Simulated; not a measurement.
# Pt4In2Sr4, r2SCAN: a self-consistent calculation at fixed positions

Program: an electronic-structure code (development build), plane waves with its own PAW datasets. The cell matches entry 7222640 of the Crystallography Open Database, at 0.999 times its volume per atom.

## Input

Lengths are in Å, energies in eV and positions fractional. Keys for the starting density, mixing and convergence are left out.

```yaml
crystal:
  lattice:
    - [5.132301, 2.994009, 0.0]
    - [5.132301, -2.994009, 0.0]
    - [1.891134, 0.0, -8.081944]
  atoms:
    - { symbol: Pt, position: [0.27382, 0.99836, 0.99744] }
    - { symbol: Pt, position: [0.00164, 0.72618, 0.50256] }
    - { symbol: Pt, position: [0.72618, 0.00164, 0.00256] }
    - { symbol: Pt, position: [0.99836, 0.27382, 0.49744] }
    - { symbol: In, position: [0.1312, 0.8688, 0.75] }
    - { symbol: In, position: [0.8688, 0.1312, 0.25] }
    - { symbol: Sr, position: [0.49302, 0.21062, 0.64778] }
    - { symbol: Sr, position: [0.78938, 0.50698, 0.85222] }
    - { symbol: Sr, position: [0.50698, 0.78938, 0.35222] }
    - { symbol: Sr, position: [0.21062, 0.49302, 0.14778] }
kpoints:
  mp_grid: { grid: [4, 4, 3], shift: [0.0, 0.0, 0.0] }
magnetization:
  spin_polarized: false
scf:
  occupations: { method: fermi_dirac, width: 0.1329 }
  lower_state_search: "off"
hamiltonian:
  pseudopotentials: { kind: paw }
  xc: r2scan
basis:
  ecutwfc: 500
```

## Result

- Free energy: -75600.5520 eV per cell, -7560.0552 eV per atom (its zero depends on the PAW datasets)
- Energy extrapolated to zero smearing: -75600.4394 eV per cell
- Valence electrons: 138
- k-points at the start of the run: 17
- Spin: not polarised

Electrons near each atom are the smooth valence density's integral over a sphere (radii in Å: Pt 1.40, In 1.40, Sr 1.40). The spheres may overlap, only waves up to 11 Å⁻¹ are summed, and the values aren't ionic charges.

| Atom | Electrons |
|---|---|
| Pt 1 | 17.02 |
| Pt 2 | 17.02 |
| Pt 3 | 17.02 |
| Pt 4 | 17.02 |
| In 5 | 11.62 |
| In 6 | 11.62 |
| Sr 7 | 8.07 |
| Sr 8 | 8.07 |
| Sr 9 | 8.07 |
| Sr 10 | 8.07 |

Long-wave Fourier components of the smooth valence density, as its integral over the cell times exp(-iG·r), in electrons:

| h k l | d, Å | Re | Im |
|---|---|---|---|
| 0 1 0 | 5.137 | 29.1 | 0.00 |
| 1 0 0 | 5.137 | 29.1 | 0.00 |
| 1 1 0 | 4.997 | 4.29 | 0.00 |
| 0 1 1 | 4.585 | 18.0 | 0.00 |
| 1 0 1 | 4.585 | -18.0 | 0.00 |
| 0 1 -1 | 4.122 | 27.4 | 0.00 |
| 1 0 -1 | 4.122 | -27.4 | 0.00 |
| 0 0 2 | 4.041 | 28.4 | 0.00 |
| 1 1 2 | 3.564 | -0.53 | 0.00 |
| 0 1 2 | 3.374 | 1.93 | 0.00 |
| 1 0 2 | 3.374 | 1.93 | 0.00 |
| 0 1 -2 | 3.009 | 18.7 | 0.00 |
| 1 0 -2 | 3.009 | 18.7 | 0.00 |
| 1 -1 0 | 2.994 | -11.9 | 0.00 |

This state isn't known to be the ground state.
